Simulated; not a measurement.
# AlAu4, r2SCAN: a self-consistent calculation at fixed positions

Program: an electronic-structure code (development build), plane waves with its own PAW datasets. The system is an isolated atom, molecule or cluster in a periodic box.

## Input

Lengths are in Å, energies in eV and positions fractional. Keys for the starting density, mixing and convergence are left out.

```yaml
crystal:
  lattice:
    - [12.362638, 0.0, 0.0]
    - [0.0, 12.362638, 0.0]
    - [0.0, 0.0, 12.362638]
  atoms:
    - { symbol: Al, position: [0.5, 0.5, 0.5] }
    - { symbol: Au, position: [0.621383915, 0.378616085, 0.378616085] }
    - { symbol: Au, position: [0.378616085, 0.621383915, 0.378616085] }
    - { symbol: Au, position: [0.378616085, 0.378616085, 0.621383915] }
    - { symbol: Au, position: [0.621383915, 0.621383915, 0.621383915] }
kpoints:
  mp_grid: { grid: [1, 1, 1], shift: [0.0, 0.0, 0.0] }
magnetization:
  spin_polarized: false
scf:
  occupations: { method: gaussian, width: 0.0102 }
  lower_state_search: "off"
hamiltonian:
  pseudopotentials: { kind: paw }
  xc: r2scan
basis:
  ecutwfc: 500
```

## Result

- Free energy: -53186.3616 eV per cell, -10637.2723 eV per atom (its zero depends on the PAW datasets)
- Energy extrapolated to zero smearing: -53186.3562 eV per cell
- Valence electrons: 79
- k-points at the start of the run: 1
- Spin: not polarised

Electrons near each atom are the smooth valence density's integral over a sphere (radii in Å: Al 1.40, Au 1.40). The spheres may overlap, only waves up to 11 Å⁻¹ are summed, and the values aren't ionic charges.

| Atom | Electrons |
|---|---|
| Al 1 | 1.82 |
| Au 2 | 17.69 |
| Au 3 | 17.69 |
| Au 4 | 17.69 |
| Au 5 | 17.69 |

Long-wave Fourier components of the smooth valence density, as its integral over the cell times exp(-iG·r), in electrons:

| h k l | d, Å | Re | Im |
|---|---|---|---|
| 0 0 1 | 12.363 | -56.0 | 0.00 |
| 0 1 0 | 12.363 | -56.0 | 0.00 |
| 1 0 0 | 12.363 | -56.0 | 0.00 |
| 0 1 1 | 8.742 | 39.8 | 0.00 |
| 0 1 -1 | 8.742 | 39.8 | 0.00 |
| 1 0 1 | 8.742 | 39.8 | 0.00 |
| 1 0 -1 | 8.742 | 39.8 | 0.00 |
| 1 1 0 | 8.742 | 39.8 | 0.00 |
| 1 -1 0 | 8.742 | 39.8 | 0.00 |
| 1 1 1 | 7.138 | -28.4 | -22.6 |
| 1 1 -1 | 7.138 | -28.4 | 22.6 |
| 1 -1 1 | 7.138 | -28.4 | 22.6 |
| 1 -1 -1 | 7.138 | -28.4 | -22.6 |
| 0 0 2 | 6.181 | 5.26 | 0.00 |

This state isn't known to be the ground state.
